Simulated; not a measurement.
# LuH, r2SCAN: a self-consistent calculation at fixed positions

Program: an electronic-structure code (development build), plane waves with its own PAW datasets. The cell is a known structure type with other elements put in, then strained and with its atoms displaced. It was generated, and needn't be a real material.

## Input

Lengths are in Å, energies in eV and positions fractional. Keys for the starting density, mixing and convergence are left out.

```yaml
crystal:
  lattice:
    - [0.026236, 2.401019, 2.340558]
    - [2.434775, 0.004595, 2.362198]
    - [2.431031, 2.418915, 0.008339]
  atoms:
    - { symbol: Lu, position: [0.974773, 0.077704, 0.88956] }
    - { symbol: H, position: [0.434201, 0.521488, 0.537396] }
kpoints:
  mp_grid: { grid: [7, 6, 6], shift: [0.5, 0.5, 0.5] }
magnetization:
  spin_polarized: false
scf:
  occupations: { method: cold, width: 0.1583 }
  lower_state_search: "off"
hamiltonian:
  pseudopotentials: { kind: paw }
  xc: r2scan
basis:
  ecutwfc: 500
```

## Result

- Free energy: -14760.1388 eV per cell, -7380.0694 eV per atom (its zero depends on the PAW datasets)
- Energy extrapolated to zero smearing: -14760.1382 eV per cell
- Valence electrons: 26
- k-points at the start of the run: 126
- Spin: not polarised

Electrons near each atom are the smooth valence density's integral over a sphere (radii in Å: Lu 1.40, H 0.66). The spheres may overlap, only waves up to 11 Å⁻¹ are summed, and the values aren't ionic charges.

| Atom | Electrons |
|---|---|
| Lu 1 | 23.01 |
| H 2 | 0.66 |

Long-wave Fourier components of the smooth valence density, as its integral over the cell times exp(-iG·r), in electrons:

| h k l | d, Å | Re | Im |
|---|---|---|---|
| 1 1 1 | 2.776 | 14.7 | 5.82 |
| 0 1 0 | 2.769 | 13.8 | -7.61 |
| 0 0 1 | 2.763 | 11.9 | 10.6 |
| 1 0 0 | 2.736 | 15.4 | 2.29 |
| 0 1 1 | 2.420 | 15.0 | 2.79 |
| 1 0 1 | 2.408 | 10.3 | 11.2 |
| 1 1 0 | 2.347 | 14.3 | -4.50 |
| 1 1 2 | 1.715 | 5.50 | 9.12 |
| 1 -1 0 | 1.699 | 8.59 | 6.44 |
| 1 2 1 | 1.695 | 10.6 | -1.31 |
| 0 1 -1 | 1.685 | 4.22 | -9.48 |
| 2 1 1 | 1.676 | 9.13 | 5.24 |
| 1 0 -1 | 1.674 | 9.02 | -5.00 |
| 1 2 2 | 1.462 | 6.67 | 4.48 |

This state isn't known to be the ground state.
